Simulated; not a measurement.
# F4Ni2, LDA with spin-orbit coupling: a self-consistent calculation at fixed positions

Program: an electronic-structure code (development build), plane waves with its own PAW datasets. The cell is strained, with displaced atoms. It was generated, and needn't be a real material.

## Input

Lengths are in Å, energies in eV and positions fractional. Keys for the starting density, mixing and convergence are left out.

```yaml
crystal:
  lattice:
    - [4.600197, -0.088177, 0.028692]
    - [-0.088177, 4.585923, 0.035532]
    - [0.019028, 0.023564, 2.985369]
  atoms:
    - { symbol: F, position: [0.304883, 0.300486, 0.003837] }
    - { symbol: F, position: [0.181001, 0.800769, 0.49453] }
    - { symbol: F, position: [0.702163, 0.693804, 0.990211] }
    - { symbol: F, position: [0.799998, 0.196977, 0.501028] }
    - { symbol: Ni, position: [0.00874, 0.988779, 0.002026], spin: 2, spin_axis: [0.56497, -0.79896, -0.20609] }
    - { symbol: Ni, position: [0.498622, 0.496706, 0.512681], spin: 2, spin_axis: [0.56497, -0.79896, -0.20609] }
kpoints:
  mp_grid: { grid: [4, 4, 6], shift: [0.5, 0.5, 0.5] }
magnetization:
  noncollinear: true
  spin_orbit: true
scf:
  occupations: { method: fermi_dirac, width: 0.1043 }
hamiltonian:
  pseudopotentials: { kind: paw_fr }
  xc: lda
basis:
  ecutwfc: 420
```

## Result

- Free energy: -14720.5753 eV per cell, -2453.4292 eV per atom (its zero depends on the PAW datasets)
- Energy extrapolated to zero smearing: -14720.5682 eV per cell
- Valence electrons: 64
- k-points at the start of the run: 96
- Spin: spinor wavefunctions
- Total spin moment of the cell: about (0.0, 0.0, 0.0) μB

Electrons near each atom are the smooth valence density's integral over a sphere (radii in Å: F 0.96, Ni 1.38). The spheres may overlap, only waves up to 11 Å⁻¹ are summed, and the values aren't ionic charges. The spin moments are the program's own, under a smooth weight round each atom that overlaps its neighbours', so an atom can show some of a neighbour's spin and they needn't add up to the total.

| Atom | Electrons | Spin moment (x, y, z), μB |
|---|---|---|
| F 1 | 6.72 | -0.07, -0.09, 0.01 |
| F 2 | 6.72 | 0.09, 0.13, -0.01 |
| F 3 | 6.72 | -0.05, -0.07, 0.01 |
| F 4 | 6.68 | 0.05, 0.06, -0.01 |
| Ni 5 | 18.09 | 0.86, 1.20, -0.10 |
| Ni 6 | 17.93 | -0.86, -1.21, 0.09 |

Long-wave Fourier components of the smooth valence density, as its integral over the cell times exp(-iG·r), in electrons:

| h k l | d, Å | Re | Im |
|---|---|---|---|
| 1 0 0 | 4.597 | 0.58 | -0.60 |
| 0 1 0 | 4.583 | -0.14 | 0.71 |
| 1 -1 0 | 3.310 | 30.5 | -2.83 |
| 1 1 0 | 3.185 | 29.8 | 1.40 |
| 0 0 1 | 2.985 | 0.02 | 0.95 |
| 0 1 1 | 2.520 | 18.1 | -0.21 |
| 1 0 1 | 2.519 | 17.3 | -1.97 |
| 1 0 -1 | 2.489 | 18.4 | 0.52 |
| 0 1 -1 | 2.483 | 18.3 | 2.26 |
| 2 0 0 | 2.299 | 9.41 | -1.55 |
| 0 2 0 | 2.292 | 8.89 | 1.77 |
| 1 -1 -1 | 2.219 | 15.5 | -2.31 |
| 1 -1 1 | 2.214 | 15.2 | -0.27 |
| 1 1 1 | 2.200 | -15.3 | -0.20 |

This state isn't known to be the ground state.
